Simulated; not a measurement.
# As3Mn3Ge3, PBE: a self-consistent calculation at fixed positions

Program: an electronic-structure code (development build), plane waves with its own PAW datasets. The cell is a known structure type with other elements put in, then strained and with its atoms displaced. It was generated, and needn't be a real material.

## Input

Lengths are in Å, energies in eV and positions fractional. Keys for the starting density, mixing and convergence are left out.

```yaml
crystal:
  lattice:
    - [6.720206, 0.336221, 0.146588]
    - [-3.068927, 5.789652, 0.165237]
    - [0.081386, 0.152919, 3.670751]
  atoms:
    - { symbol: As, position: [0.578845, 0.097299, 0.430589] }
    - { symbol: As, position: [0.398755, 0.417218, 0.522695] }
    - { symbol: As, position: [0.010273, 0.542996, 0.481165] }
    - { symbol: Mn, position: [0.254995, 0.951566, 0.994653] }
    - { symbol: Mn, position: [0.766147, 0.749043, 0.002732] }
    - { symbol: Mn, position: [0.97586, 0.233934, 0.030732] }
    - { symbol: Ge, position: [0.323226, 0.649215, 0.985709] }
    - { symbol: Ge, position: [0.672128, 0.349971, 0.981849] }
    - { symbol: Ge, position: [0.930001, 0.994991, 0.430937] }
kpoints:
  mp_grid: { grid: [3, 3, 5], shift: [0.0, 0.5, 0.5] }
magnetization:
  spin_polarized: false
scf:
  occupations: { method: fermi_dirac }
  lower_state_search: "off"
hamiltonian:
  pseudopotentials: { kind: paw }
  xc: pbe
basis:
  ecutwfc: 420
```

## Result

- Free energy: -39142.4148 eV per cell, -4349.1572 eV per atom (its zero depends on the PAW datasets)
- Energy extrapolated to zero smearing: -39142.1640 eV per cell
- Valence electrons: 132
- k-points at the start of the run: 23
- Spin: not polarised

Electrons near each atom are the smooth valence density's integral over a sphere (radii in Å: As 1.40, Mn 1.40, Ge 1.40). The spheres may overlap, only waves up to 11 Å⁻¹ are summed, and the values aren't ionic charges.

| Atom | Electrons |
|---|---|
| As 1 | 14.36 |
| As 2 | 14.00 |
| As 3 | 14.04 |
| Mn 4 | 14.42 |
| Mn 5 | 14.52 |
| Mn 6 | 14.98 |
| Ge 7 | 13.26 |
| Ge 8 | 13.51 |
| Ge 9 | 13.61 |

Long-wave Fourier components of the smooth valence density, as its integral over the cell times exp(-iG·r), in electrons:

| h k l | d, Å | Re | Im |
|---|---|---|---|
| 1 0 0 | 6.082 | 5.13 | 4.76 |
| 0 1 0 | 5.922 | -1.48 | -6.18 |
| 1 -1 0 | 5.600 | -4.39 | 1.42 |
| 0 0 1 | 3.660 | 13.8 | -8.94 |
| 1 1 0 | 3.553 | 13.9 | 7.77 |
| 2 -1 0 | 3.346 | 8.58 | 21.3 |
| 1 -2 0 | 3.266 | 2.32 | -13.1 |
| 1 0 1 | 3.245 | 5.67 | -5.62 |
| 0 1 1 | 3.228 | -1.54 | 1.97 |
| 1 -1 -1 | 3.071 | -4.73 | -4.39 |
| 1 -1 1 | 3.056 | 1.90 | -0.38 |
| 2 0 0 | 3.041 | 2.70 | 13.1 |
| 1 0 -1 | 3.037 | -4.96 | 5.13 |
| 0 1 -1 | 3.009 | 4.68 | 19.3 |

This state isn't known to be the ground state.
